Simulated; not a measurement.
# Sb2TeSe2, PBEsol: a self-consistent calculation at fixed positions

Program: an electronic-structure code (development build), plane waves with its own PAW datasets. The cell matches entry 1008844 of the Crystallography Open Database, at 1.033 times its volume per atom. It carries a charge of -1 e.

## Input

Lengths are in Å, energies in eV and positions fractional. Keys for the starting density, mixing and convergence are left out.

```yaml
crystal:
  lattice:
    - [2.078489, 3.600042, 0.0]
    - [-2.078489, 3.600042, 0.0]
    - [0.0, -2.400028, 9.93921]
  atoms:
    - { symbol: Sb, position: [0.39, 0.39, 0.17], spin: 0.2 }
    - { symbol: Sb, position: [0.5988, 0.5988, 0.7964], spin: 0.2 }
    - { symbol: Te, position: [0.208, 0.208, 0.624], spin: 0.2 }
    - { symbol: Se, position: [0.779, 0.779, 0.337], spin: 0.2 }
    - { symbol: Se, position: [0.9951, 0.9951, 0.9853], spin: 0.2 }
kpoints:
  mp_grid: { grid: [5, 5, 2], shift: [0.5, 0.5, 0.0] }
magnetization:
  spin_polarized: true
scf:
  occupations: { method: fermi_dirac, width: 0.083 }
hamiltonian:
  pseudopotentials: { kind: paw }
  xc: pbesol
basis:
  ecutwfc: 420
total_charge: -1.0
```

## Result

- Free energy: -30557.8761 eV per cell, -6111.5752 eV per atom (its zero depends on the PAW datasets)
- Energy extrapolated to zero smearing: -30557.8348 eV per cell
- Valence electrons: 79
- k-points at the start of the run: 18
- Spin: collinear, with every site's spin moment under 0.01 μB

Electrons near each atom are the smooth valence density's integral over a sphere (radii in Å: Sb 1.40, Te 1.40, Se 1.40). The spheres may overlap, only waves up to 11 Å⁻¹ are summed, and the values aren't ionic charges.

| Atom | Electrons |
|---|---|
| Sb 1 | 12.94 |
| Sb 2 | 13.06 |
| Te 3 | 14.15 |
| Se 4 | 14.90 |
| Se 5 | 14.98 |

Long-wave Fourier components of the smooth valence density, as the integral over the cell of the density times exp(-iG·r), in electrons:

| h k l | d, Å | Re | Im |
|---|---|---|---|
| 0 0 1 | 9.939 | 7.41 | 0.04 |
| 0 0 2 | 4.970 | -9.00 | -1.62 |
| 0 1 0 | 3.574 | 1.12 | 1.28 |
| 1 0 0 | 3.574 | 1.12 | 1.28 |
| 1 1 -1 | 3.574 | 1.12 | -1.29 |
| 1 0 -1 | 3.499 | -3.36 | 0.03 |
| 1 1 0 | 3.499 | -3.36 | -0.03 |
| 0 1 -1 | 3.499 | -3.36 | 0.03 |
| 0 0 3 | 3.313 | 12.9 | 4.16 |
| 0 1 1 | 3.242 | 8.64 | 0.21 |
| 1 0 1 | 3.242 | 8.64 | 0.21 |
| 1 1 -2 | 3.242 | 8.66 | -0.21 |
| 0 1 -2 | 3.082 | 46.5 | -9.22 |
| 1 0 -2 | 3.082 | 46.5 | -9.22 |

This state isn't known to be the ground state.
